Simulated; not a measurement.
# Se2Na3, LDA: a self-consistent calculation at fixed positions

Program: an electronic-structure code (development build), plane waves with its own PAW datasets. The cell is a crystal's, with a point defect. It was generated, and needn't be a real material.

## Input

Lengths are in Å, energies in eV and positions fractional. Keys for the starting density, mixing and convergence are left out.

```yaml
crystal:
  lattice:
    - [-3.432133, 0.008665, 3.473241]
    - [3.427549, -0.006584, 3.468658]
    - [-0.015249, 6.870298, 0.00208]
  atoms:
    - { symbol: Se, position: [0.008295, 0.007126, 0.961318] }
    - { symbol: Se, position: [0.488898, 0.502426, 0.522526] }
    - { symbol: Na, position: [0.978348, 0.550788, 0.278658] }
    - { symbol: Na, position: [0.487506, 0.974327, 0.728941] }
    - { symbol: Na, position: [0.475303, 0.022437, 0.23784] }
kpoints:
  mp_grid: { grid: [4, 4, 3], shift: [0.5, 0.0, 0.0] }
magnetization:
  spin_polarized: false
scf:
  occupations: { method: fermi_dirac }
  lower_state_search: "off"
hamiltonian:
  pseudopotentials: { kind: paw }
  xc: lda
basis:
  ecutwfc: 420
```

## Result

- Free energy: -15169.2885 eV per cell, -3033.8577 eV per atom (its zero depends on the PAW datasets)
- Energy extrapolated to zero smearing: -15169.1870 eV per cell
- Valence electrons: 59
- k-points at the start of the run: 24
- Spin: not polarised

Electrons near each atom are the smooth valence density's integral over a sphere (radii in Å: Se 1.40, Na 1.40). The spheres may overlap, only waves up to 11 Å⁻¹ are summed, and the values aren't ionic charges.

| Atom | Electrons |
|---|---|
| Se 1 | 14.80 |
| Se 2 | 14.87 |
| Na 3 | 8.22 |
| Na 4 | 8.31 |
| Na 5 | 8.23 |

Long-wave Fourier components of the smooth valence density, as its integral over the cell times exp(-iG·r), in electrons:

| h k l | d, Å | Re | Im |
|---|---|---|---|
| 0 0 1 | 6.870 | -2.24 | -2.40 |
| 1 0 0 | 4.883 | -7.68 | -2.44 |
| 0 1 0 | 4.876 | 7.85 | 2.17 |
| 1 0 1 | 3.987 | 24.8 | -5.82 |
| 0 1 -1 | 3.982 | 25.7 | -9.40 |
| 1 0 -1 | 3.973 | 23.4 | 5.89 |
| 0 1 1 | 3.971 | 26.0 | 6.62 |
| 1 1 0 | 3.471 | 2.99 | -1.01 |
| 0 0 2 | 3.435 | 1.62 | 1.79 |
| 1 -1 0 | 3.430 | 3.67 | -3.62 |
| 1 1 1 | 3.099 | 4.16 | 9.26 |
| 1 1 -1 | 3.097 | -1.60 | -12.5 |
| 1 -1 1 | 3.074 | -4.23 | 9.12 |
| 1 -1 -1 | 3.063 | 6.81 | -10.6 |

This state isn't known to be the ground state.
